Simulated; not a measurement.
# F4Bi2I2, r2SCANh: a self-consistent calculation at fixed positions

Program: an electronic-structure code (development build), plane waves with its own PAW datasets. The cell is a known structure type with other elements put in, then strained and with its atoms displaced. It was generated, and needn't be a real material.

## Input

Lengths are in Å, energies in eV and positions fractional. Keys for the starting density, mixing and convergence are left out.

```yaml
crystal:
  lattice:
    - [3.65009, 0.028455, -0.021846]
    - [0.088247, 11.647506, -0.320898]
    - [-0.025535, -0.120946, 4.195691]
  atoms:
    - { symbol: F, position: [0.486729, 0.083313, 0.215814] }
    - { symbol: F, position: [0.490507, 0.415545, 0.19533] }
    - { symbol: F, position: [0.476603, 0.912789, 0.807063] }
    - { symbol: F, position: [0.486965, 0.587427, 0.811348] }
    - { symbol: Bi, position: [0.991732, 0.999697, 0.440194] }
    - { symbol: Bi, position: [0.958333, 0.488416, 0.480623] }
    - { symbol: I, position: [0.002553, 0.245874, 0.789159] }
    - { symbol: I, position: [0.036905, 0.751809, 0.286061] }
kpoints:
  mp_grid: { grid: [3, 1, 3], shift: [0, 0, 0] }
magnetization:
  spin_polarized: false
scf:
  occupations: { method: fermi_dirac }
hamiltonian:
  pseudopotentials: { kind: paw }
  xc: r2scanh
basis:
  ecutwfc: 500
```

## Result

The hybrid ran on the mesh above. Its free energy and density were then corrected to a 5×2×4 mesh, by adding the change that an r2SCAN run showed between the two meshes.

- Free energy: -43113.7843 eV per cell, -5389.2230 eV per atom (its zero depends on the PAW datasets)
- Valence electrons: 92
- k-points at the start of the run: 5
- Spin: not polarised

Electrons near each atom are the smooth valence density's integral over a sphere (radii in Å: F 0.96, Bi 1.40, I 1.40). The spheres may overlap, only waves up to 11 Å⁻¹ are summed, and the values aren't ionic charges.

| Atom | Electrons |
|---|---|
| F 1 | 6.71 |
| F 2 | 6.71 |
| F 3 | 6.65 |
| F 4 | 6.66 |
| Bi 5 | 12.44 |
| Bi 6 | 12.41 |
| I 7 | 15.10 |
| I 8 | 15.07 |

Long-wave Fourier components of the smooth valence density, as its integral over the cell times exp(-iG·r), in electrons:

| h k l | d, Å | Re | Im |
|---|---|---|---|
| 0 1 0 | 11.632 | 0.69 | -0.69 |
| 0 2 0 | 5.816 | 7.08 | 1.41 |
| 0 0 1 | 4.191 | -11.4 | -5.16 |
| 0 1 -1 | 4.015 | -12.3 | -2.03 |
| 0 3 0 | 3.877 | -1.01 | -1.96 |
| 0 1 1 | 3.874 | 11.5 | -6.69 |
| 1 0 0 | 3.650 | 17.3 | -2.23 |
| 1 1 0 | 3.497 | 3.62 | -3.41 |
| 0 2 -1 | 3.494 | -14.5 | 3.89 |
| 1 -1 0 | 3.467 | -2.11 | -1.21 |
| 0 2 1 | 3.313 | -12.3 | -5.61 |
| 1 2 0 | 3.112 | -15.5 | 4.93 |
| 1 -2 0 | 3.071 | -15.3 | 3.12 |
| 0 3 -1 | 2.929 | 40.1 | 9.58 |

This state isn't known to be the ground state.
